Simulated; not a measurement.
# Br8PdTl2Rb2, PBE: a self-consistent calculation at fixed positions

Program: an electronic-structure code (development build), plane waves with its own PAW datasets. The cell is a slab in vacuum. It was generated, and needn't be a real material.

## Input

Lengths are in Å, energies in eV and positions fractional. Keys for the starting density, mixing and convergence are left out.

```yaml
crystal:
  lattice:
    - [10.77262, 0.0, 0.0]
    - [2.840789, -11.767631, 0.0]
    - [0.0, 0.0, 11.02189]
  atoms:
    - { symbol: Br, position: [0.296808, 0.811296, 0.066233] }
    - { symbol: Br, position: [0.624025, 0.792284, 0.192976] }
    - { symbol: Pd, position: [0.909739, 0.549795, 0.296241] }
    - { symbol: Br, position: [0.440275, 0.140333, 0.129388] }
    - { symbol: Br, position: [0.43847, 0.443732, 0.135222] }
    - { symbol: Br, position: [0.071784, 0.117657, 0.157173] }
    - { symbol: Br, position: [0.839542, 0.997409, 0.086259] }
    - { symbol: Br, position: [0.787067, 0.470481, 0.089977] }
    - { symbol: Br, position: [0.052252, 0.638792, 0.156933] }
    - { symbol: Tl, position: [0.381771, 0.970862, 0.10626] }
    - { symbol: Tl, position: [0.523705, 0.625984, 0.178282] }
    - { symbol: Rb, position: [0.156908, 0.342431, 0.04438] }
    - { symbol: Rb, position: [0.741403, 0.250493, 0.237807] }
kpoints:
  mp_grid: { grid: [2, 2, 1], shift: [0.0, 0.0, 0.0] }
magnetization:
  spin_polarized: false
scf:
  occupations: { method: fermi_dirac }
  lower_state_search: "off"
hamiltonian:
  pseudopotentials: { kind: paw }
  xc: pbe
basis:
  ecutwfc: 420
```

## Result

- Free energy: -58665.9492 eV per cell, -4512.7653 eV per atom (its zero depends on the PAW datasets)
- Energy extrapolated to zero smearing: -58665.7616 eV per cell
- Valence electrons: 118
- k-points at the start of the run: 4
- Spin: not polarised

Electrons near each atom are the smooth valence density's integral over a sphere (radii in Å: Br 1.40, Pd 1.40, Tl 1.40, Rb 1.40). The spheres may overlap, only waves up to 11 Å⁻¹ are summed, and the values aren't ionic charges.

| Atom | Electrons |
|---|---|
| Br 1 | 6.10 |
| Br 2 | 6.06 |
| Pd 3 | 16.91 |
| Br 4 | 6.17 |
| Br 5 | 6.04 |
| Br 6 | 5.98 |
| Br 7 | 5.91 |
| Br 8 | 6.00 |
| Br 9 | 5.98 |
| Tl 10 | 11.41 |
| Tl 11 | 11.27 |
| Rb 12 | 7.43 |
| Rb 13 | 7.44 |

Long-wave Fourier components of the smooth valence density, as its integral over the cell times exp(-iG·r), in electrons:

| h k l | d, Å | Re | Im |
|---|---|---|---|
| 0 1 0 | 11.768 | -14.7 | 5.88 |
| 0 0 1 | 11.022 | 54.5 | -82.4 |
| 1 0 0 | 10.472 | -3.34 | 4.92 |
| 1 1 0 | 8.933 | -14.7 | -23.3 |
| 0 1 1 | 8.044 | 14.8 | 14.4 |
| 0 1 -1 | 8.044 | 0.95 | -16.5 |
| 1 0 1 | 7.592 | -0.55 | -10.7 |
| 1 0 -1 | 7.592 | -23.2 | -15.1 |
| 1 -1 0 | 7.045 | -12.4 | -8.06 |
| 1 1 1 | 6.940 | -16.9 | -0.03 |
| 1 1 -1 | 6.940 | 17.0 | -20.2 |
| 1 -1 1 | 5.936 | -7.57 | 14.1 |
| 1 -1 -1 | 5.936 | 9.90 | -4.78 |
| 0 2 0 | 5.884 | 17.9 | -13.8 |

This state isn't known to be the ground state.
